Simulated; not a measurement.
# S4Ho2Rb2, LDA: a self-consistent calculation at fixed positions

Program: an electronic-structure code (development build), plane waves with its own PAW datasets. The cell is a known structure type with other elements put in, at an estimated volume. It was generated, and needn't be a real material.

## Input

Lengths are in Å, energies in eV and positions fractional. Keys for the starting density, mixing and convergence are left out.

```yaml
crystal:
  lattice:
    - [0.0, 4.644386, 7.573793]
    - [-2.01108, 3.483292, 0.0]
    - [4.02216, 2.322198, -7.573793]
  atoms:
    - { symbol: S, position: [0.46478, 0.53522, 0.76761] }
    - { symbol: S, position: [0.96478, 0.53522, 0.26761] }
    - { symbol: S, position: [0.03522, 0.46478, 0.73239] }
    - { symbol: S, position: [0.53522, 0.46478, 0.23239] }
    - { symbol: Ho, position: [0.0, 0.0, 0.5] }
    - { symbol: Ho, position: [0.5, 0.0, 0.0] }
    - { symbol: Rb, position: [0.0, 0.0, 0.0] }
    - { symbol: Rb, position: [0.5, 0.0, 0.5] }
kpoints:
  mp_grid: { grid: [3, 5, 3], shift: [0.5, 0.0, 0.0] }
magnetization:
  spin_polarized: true
  magnetic_field: -216.81
scf:
  occupations: { method: fermi_dirac }
hamiltonian:
  pseudopotentials: { kind: paw }
  xc: lda
basis:
  ecutwfc: 420
```

## Result

- Free energy: -32033.1602 eV per cell, -4004.1450 eV per atom (its zero depends on the PAW datasets)
- Energy extrapolated to zero smearing: -32032.8424 eV per cell
- Valence electrons: 84
- k-points at the start of the run: 23
- Spin: collinear
- Total spin moment of the cell: about -8.0 μB

Electrons near each atom are the smooth valence density's integral over a sphere (radii in Å: S 1.32, Ho 1.40, Rb 1.40). The spheres may overlap, only waves up to 11 Å⁻¹ are summed, and the values aren't ionic charges. The spin moments are the program's own, from other spheres that don't overlap.

| Atom | Electrons | Spin moment, μB |
|---|---|---|
| S 1 | 5.33 | -0.08 |
| S 2 | 5.33 | -0.08 |
| S 3 | 5.33 | -0.08 |
| S 4 | 5.33 | -0.08 |
| Ho 5 | 18.82 | -3.75 |
| Ho 6 | 18.82 | -3.75 |
| Rb 7 | 7.48 | 0.00 |
| Rb 8 | 7.48 | 0.00 |

Long-wave Fourier components of the smooth valence density, as its integral over the cell times exp(-iG·r), in electrons:

| h k l | d, Å | Re | Im |
|---|---|---|---|
| 1 0 -1 | 7.574 | -30.0 | 0.00 |
| 2 0 -2 | 3.787 | 29.8 | 0.00 |
| 1 0 1 | 3.443 | -18.0 | 0.00 |
| 1 1 -1 | 3.443 | -18.0 | 0.00 |
| 1 1 1 | 3.443 | -18.0 | 0.00 |
| 0 0 2 | 3.330 | 25.9 | 0.00 |
| 0 1 0 | 3.330 | 25.9 | 0.00 |
| 2 1 0 | 3.330 | 25.9 | 0.00 |
| 0 1 2 | 2.969 | 44.5 | 0.00 |
| 2 1 -2 | 2.969 | 44.5 | 0.00 |
| 2 0 0 | 2.969 | 44.5 | 0.00 |
| 1 0 -3 | 2.765 | -13.2 | 0.00 |
| 1 -1 -1 | 2.765 | -13.2 | 0.00 |
| 3 1 -1 | 2.765 | -13.2 | 0.00 |

This state isn't known to be the ground state. An open f shell has many self-consistent states, and a run often ends in a higher one.
